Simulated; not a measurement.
# Sm2Cs2Se6Na2Os, r2SCAN: a self-consistent calculation at fixed positions

Program: an electronic-structure code (development build), plane waves with its own PAW datasets. The cell is a crystal's, with a point defect. It was generated, and needn't be a real material.

## Input

Lengths are in Å, energies in eV and positions fractional. Keys for the starting density, mixing and convergence are left out.

```yaml
crystal:
  lattice:
    - [4.365051, -0.137484, 0.004103]
    - [2.440758, -8.021109, -0.058235]
    - [-0.010861, -0.084974, -11.085126]
  atoms:
    - { symbol: Sm, position: [0.02804, 0.98992, 0.002127] }
    - { symbol: Sm, position: [0.997772, 0.008426, 0.496291] }
    - { symbol: Cs, position: [0.742209, 0.520625, 0.749312] }
    - { symbol: Cs, position: [0.260967, 0.489256, 0.251705] }
    - { symbol: Se, position: [0.382152, 0.223072, 0.94084] }
    - { symbol: Se, position: [0.615474, 0.752211, 0.43812] }
    - { symbol: Se, position: [0.635491, 0.757525, 0.057872] }
    - { symbol: Se, position: [0.380918, 0.237093, 0.560744] }
    - { symbol: Se, position: [0.061792, 0.879031, 0.748562] }
    - { symbol: Se, position: [0.956531, 0.11027, 0.245118] }
    - { symbol: Na, position: [0.427844, 0.089171, 0.753853] }
    - { symbol: Na, position: [0.529354, 0.924363, 0.240623] }
    - { symbol: Os, position: [0.156466, 0.666673, 0.931602] }
kpoints:
  mp_grid: { grid: [4, 3, 2], shift: [0.5, 0.5, 0.5] }
magnetization:
  spin_polarized: false
scf:
  occupations: { method: fermi_dirac }
  lower_state_search: standard
hamiltonian:
  pseudopotentials: { kind: paw }
  xc: r2scan
basis:
  ecutwfc: 500
```

## Result

- Free energy: -75133.4631 eV per cell, -5779.4972 eV per atom (its zero depends on the PAW datasets)
- Energy extrapolated to zero smearing: -75133.2037 eV per cell
- Valence electrons: 180
- k-points at the start of the run: 12
- Spin: not polarised

Electrons near each atom are the smooth valence density's integral over a sphere (radii in Å: Sm 1.40, Cs 1.40, Se 1.40, Na 1.40, Os 1.40). The spheres may overlap, only waves up to 11 Å⁻¹ are summed, and the values aren't ionic charges.

| Atom | Electrons |
|---|---|
| Sm 1 | 13.74 |
| Sm 2 | 13.56 |
| Cs 3 | 6.69 |
| Cs 4 | 6.69 |
| Se 5 | 15.08 |
| Se 6 | 15.01 |
| Se 7 | 15.12 |
| Se 8 | 15.07 |
| Se 9 | 15.10 |
| Se 10 | 15.13 |
| Na 11 | 8.72 |
| Na 12 | 8.69 |
| Os 13 | 14.62 |

Long-wave Fourier components of the smooth valence density, as its integral over the cell times exp(-iG·r), in electrons:

| h k l | d, Å | Re | Im |
|---|---|---|---|
| 0 0 1 | 11.084 | 14.9 | 5.80 |
| 0 1 0 | 7.940 | 48.3 | 13.5 |
| 0 1 1 | 6.502 | 0.03 | 8.99 |
| 0 1 -1 | 6.408 | -7.33 | 15.7 |
| 0 0 2 | 5.542 | 19.1 | 9.23 |
| 0 1 2 | 4.577 | -9.05 | 1.61 |
| 0 1 -2 | 4.512 | 8.23 | 12.0 |
| 1 1 0 | 4.273 | -2.34 | 6.16 |
| 1 0 0 | 4.136 | 0.89 | -14.1 |
| 1 1 1 | 3.989 | -17.9 | 9.62 |
| 1 1 -1 | 3.985 | 22.6 | 8.01 |
| 0 2 0 | 3.970 | -15.0 | -15.3 |
| 1 0 -1 | 3.883 | -14.1 | -11.3 |
| 1 0 1 | 3.867 | 26.7 | -7.19 |

This state isn't known to be the ground state.
